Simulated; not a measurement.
# PbO3Cr, a composed functional: a self-consistent calculation at fixed positions

Program: an electronic-structure code (development build), plane waves with its own PAW datasets. The cell is a known structure type with other elements put in, at an estimated volume. It was generated, and needn't be a real material.

## Input

Lengths are in Å, energies in eV and positions fractional. Keys for the starting density, mixing and convergence are left out.

```yaml
crystal:
  lattice:
    - [2.854717, 2.85811, 0.0]
    - [2.854717, -2.85811, 0.0]
    - [0.0, 0.0, -4.007267]
  atoms:
    - { symbol: Pb, position: [0.0, 0.0, 0.0] }
    - { symbol: O, position: [0.482, 0.038, 0.5] }
    - { symbol: O, position: [0.962, 0.518, 0.5] }
    - { symbol: O, position: [0.48, 0.52, 0.0] }
    - { symbol: Cr, position: [0.469, 0.531, 0.5], spin: 3.0 }
kpoints:
  mp_grid: { grid: [3, 3, 3], shift: [0, 0, 0] }
magnetization:
  spin_polarized: true
scf:
  occupations: { method: fermi_dirac }
hamiltonian:
  pseudopotentials: { kind: paw }
  xc: { preset: r2scan0, exx: 0.218 }
basis:
  ecutwfc: 500
```

## Result

The hybrid ran on the mesh above. Its free energy and density were then corrected to a 5×5×5 mesh, by adding the change that an r2SCAN run showed between the two meshes.

- Free energy: -17003.9600 eV per cell, -3400.7920 eV per atom (its zero depends on the PAW datasets)
- Valence electrons: 46
- k-points at the start of the run: 8
- Spin: collinear
- Total spin moment of the cell: about 2.0 μB

Electrons near each atom are the smooth valence density's integral over a sphere (radii in Å: Pb 1.40, O 0.95, Cr 1.40). The spheres may overlap, only waves up to 11 Å⁻¹ are summed, and the values aren't ionic charges. The spin moments are the program's own, from other spheres that don't overlap.

| Atom | Electrons | Spin moment, μB |
|---|---|---|
| Pb 1 | 11.67 | -0.03 |
| O 2 | 5.67 | -0.04 |
| O 3 | 5.67 | -0.04 |
| O 4 | 5.56 | -0.60 |
| Cr 5 | 13.71 | 2.34 |

Long-wave Fourier components of the smooth valence density, as the integral over the cell of the density times exp(-iG·r), in electrons:

| h k l | d, Å | Re | Im |
|---|---|---|---|
| 0 1 0 | 4.040 | -6.23 | 2.05 |
| 1 0 0 | 4.040 | -6.23 | -2.05 |
| 0 0 1 | 4.007 | -6.72 | 0.00 |
| 1 -1 0 | 2.858 | 11.1 | 1.39 |
| 1 1 0 | 2.855 | 11.6 | 0.00 |
| 0 1 1 | 2.845 | 11.6 | -0.64 |
| 0 1 -1 | 2.845 | 11.6 | -0.64 |
| 1 0 1 | 2.845 | 11.6 | 0.64 |
| 1 0 -1 | 2.845 | 11.6 | 0.64 |
| 1 -1 1 | 2.327 | 8.72 | 0.51 |
| 1 -1 -1 | 2.327 | 8.72 | 0.51 |
| 1 1 1 | 2.325 | 8.80 | 0.00 |
| 1 1 -1 | 2.325 | 8.80 | 0.00 |
| 0 2 0 | 2.020 | 19.2 | -5.39 |

This state isn't known to be the ground state. The atoms' spin moments are those before the correction to the finer mesh. A hybrid can settle in a wrong state on a partly filled d or f shell, so these values are doubtful.
